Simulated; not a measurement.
# Br2F6Na2Sb2, r2SCAN: a self-consistent calculation at fixed positions

Program: an electronic-structure code (development build), plane waves with its own PAW datasets. The cell is a known structure type with other elements put in, at an estimated volume. It was generated, and needn't be a real material.

## Input

Lengths are in Å, energies in eV and positions fractional. Keys for the starting density, mixing and convergence are left out.

```yaml
crystal:
  lattice:
    - [7.314219, 0.0, 0.0]
    - [-0.996657, 4.094655, 0.0]
    - [-2.880391, -2.283675, 7.595134]
  atoms:
    - { symbol: Br, position: [0.7687, 0.4343, 0.0704] }
    - { symbol: Br, position: [0.2313, 0.5657, 0.9296] }
    - { symbol: F, position: [0.435, 0.403, 0.32] }
    - { symbol: F, position: [0.565, 0.597, 0.68] }
    - { symbol: Na, position: [0.6864, 0.0097, 0.3447] }
    - { symbol: Na, position: [0.3136, 0.9903, 0.6553] }
    - { symbol: Sb, position: [0.1626, 0.3091, 0.2099] }
    - { symbol: Sb, position: [0.8374, 0.6909, 0.7901] }
    - { symbol: F, position: [0.125, 0.306, 0.415] }
    - { symbol: F, position: [0.875, 0.694, 0.585] }
    - { symbol: F, position: [0.236, 0.764, 0.301] }
    - { symbol: F, position: [0.764, 0.236, 0.699] }
kpoints:
  mp_grid: { grid: [3, 5, 3], shift: [0.5, 0.0, 0.0] }
magnetization:
  spin_polarized: false
scf:
  occupations: { method: fermi_dirac }
  lower_state_search: "off"
hamiltonian:
  pseudopotentials: { kind: paw }
  xc: r2scan
basis:
  ecutwfc: 500
```

## Result

- Free energy: -26426.9025 eV per cell, -2202.2419 eV per atom (its zero depends on the PAW datasets)
- Energy extrapolated to zero smearing: -26426.9025 eV per cell
- Valence electrons: 104
- k-points at the start of the run: 23
- Spin: not polarised

Electrons near each atom are the smooth valence density's integral over a sphere (radii in Å: Br 1.40, F 0.96, Na 1.40, Sb 1.40). The spheres may overlap, only waves up to 11 Å⁻¹ are summed, and the values aren't ionic charges.

| Atom | Electrons |
|---|---|
| Br 1 | 6.14 |
| Br 2 | 6.14 |
| F 3 | 6.86 |
| F 4 | 6.86 |
| Na 5 | 8.07 |
| Na 6 | 8.07 |
| Sb 7 | 14.18 |
| Sb 8 | 14.18 |
| F 9 | 6.82 |
| F 10 | 6.82 |
| F 11 | 6.87 |
| F 12 | 6.87 |

Long-wave Fourier components of the smooth valence density, as its integral over the cell times exp(-iG·r), in electrons:

| h k l | d, Å | Re | Im |
|---|---|---|---|
| 0 0 1 | 7.595 | -13.0 | 0.00 |
| 1 0 0 | 6.506 | 6.95 | 0.00 |
| 1 0 -1 | 6.366 | 30.9 | 0.00 |
| 1 0 1 | 4.179 | -19.3 | 0.00 |
| 1 0 -2 | 4.069 | -0.54 | 0.00 |
| 0 1 -1 | 3.983 | 12.5 | 0.00 |
| 1 -1 0 | 3.974 | 7.28 | 0.00 |
| 0 1 0 | 3.921 | -13.9 | 0.00 |
| 0 0 2 | 3.798 | -29.4 | 0.00 |
| 1 -1 1 | 3.590 | 21.8 | 0.00 |
| 2 0 -1 | 3.552 | 21.8 | 0.00 |
| 1 -1 -1 | 3.456 | -26.0 | 0.00 |
| 2 0 0 | 3.253 | -27.5 | 0.00 |
| 0 1 -2 | 3.232 | 2.44 | 0.00 |

This state isn't known to be the ground state.
